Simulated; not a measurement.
# As4In4Sr2, r2SCAN: a self-consistent calculation at fixed positions

Program: an electronic-structure code (development build), plane waves with its own PAW datasets. The cell is a crystal's, with a point defect. It was generated, and needn't be a real material.

## Input

Lengths are in Å, energies in eV and positions fractional. Keys for the starting density, mixing and convergence are left out.

```yaml
crystal:
  lattice:
    - [2.079705, 3.632929, 0.032209]
    - [-2.068836, 3.626654, -0.002763]
    - [0.150002, 0.072921, 17.910177]
  atoms:
    - { symbol: As, position: [0.335836, 0.333561, 0.181152] }
    - { symbol: In, position: [0.705792, 0.628385, 0.676033] }
    - { symbol: In, position: [0.319123, 0.334781, 0.319872] }
    - { symbol: In, position: [0.659918, 0.669797, 0.82726] }
    - { symbol: Sr, position: [0.995552, 0.998563, 0.996248] }
    - { symbol: Sr, position: [0.001784, 0.010336, 0.498934] }
    - { symbol: As, position: [0.320139, 0.352326, 0.612126] }
    - { symbol: As, position: [0.66823, 0.657786, 0.106687] }
    - { symbol: As, position: [0.31452, 0.310381, 0.892649] }
    - { symbol: In, position: [0.673203, 0.653036, 0.39261] }
kpoints:
  mp_grid: { grid: [5, 5, 1], shift: [0.0, 0.5, 0.5] }
magnetization:
  spin_polarized: false
scf:
  occupations: { method: fermi_dirac }
  lower_state_search: "off"
hamiltonian:
  pseudopotentials: { kind: paw }
  xc: r2scan
basis:
  ecutwfc: 500
```

## Result

- Free energy: -49018.9868 eV per cell, -4901.8987 eV per atom (its zero depends on the PAW datasets)
- Energy extrapolated to zero smearing: -49018.9094 eV per cell
- Valence electrons: 132
- k-points at the start of the run: 13
- Spin: not polarised

Electrons near each atom are the smooth valence density's integral over a sphere (radii in Å: As 1.40, In 1.40, Sr 1.40). The spheres may overlap, only waves up to 11 Å⁻¹ are summed, and the values aren't ionic charges.

| Atom | Electrons |
|---|---|
| As 1 | 13.85 |
| In 2 | 11.54 |
| In 3 | 11.65 |
| In 4 | 11.53 |
| Sr 5 | 8.09 |
| Sr 6 | 8.11 |
| As 7 | 14.24 |
| As 8 | 13.97 |
| As 9 | 14.27 |
| In 10 | 11.73 |

Long-wave Fourier components of the smooth valence density, as the integral over the cell of the density times exp(-iG·r), in electrons:

| h k l | d, Å | Re | Im |
|---|---|---|---|
| 0 0 1 | 17.908 | 2.90 | -0.48 |
| 0 0 2 | 8.954 | -1.82 | -2.89 |
| 0 0 3 | 5.969 | -1.97 | 4.99 |
| 0 0 4 | 4.477 | -39.7 | 3.60 |
| 1 1 0 | 3.630 | -30.4 | 1.73 |
| 1 0 0 | 3.606 | -24.2 | -4.75 |
| 0 1 0 | 3.597 | -31.2 | -6.49 |
| 0 0 5 | 3.582 | -1.53 | -3.04 |
| 1 1 1 | 3.563 | 2.99 | -2.53 |
| 1 1 -1 | 3.552 | -9.43 | -0.74 |
| 1 0 1 | 3.548 | -8.52 | 2.81 |
| 0 1 -1 | 3.534 | 6.30 | 0.72 |
| 1 0 -1 | 3.522 | 2.77 | -1.78 |
| 0 1 1 | 3.519 | -3.79 | 0.64 |

This state isn't known to be the ground state.
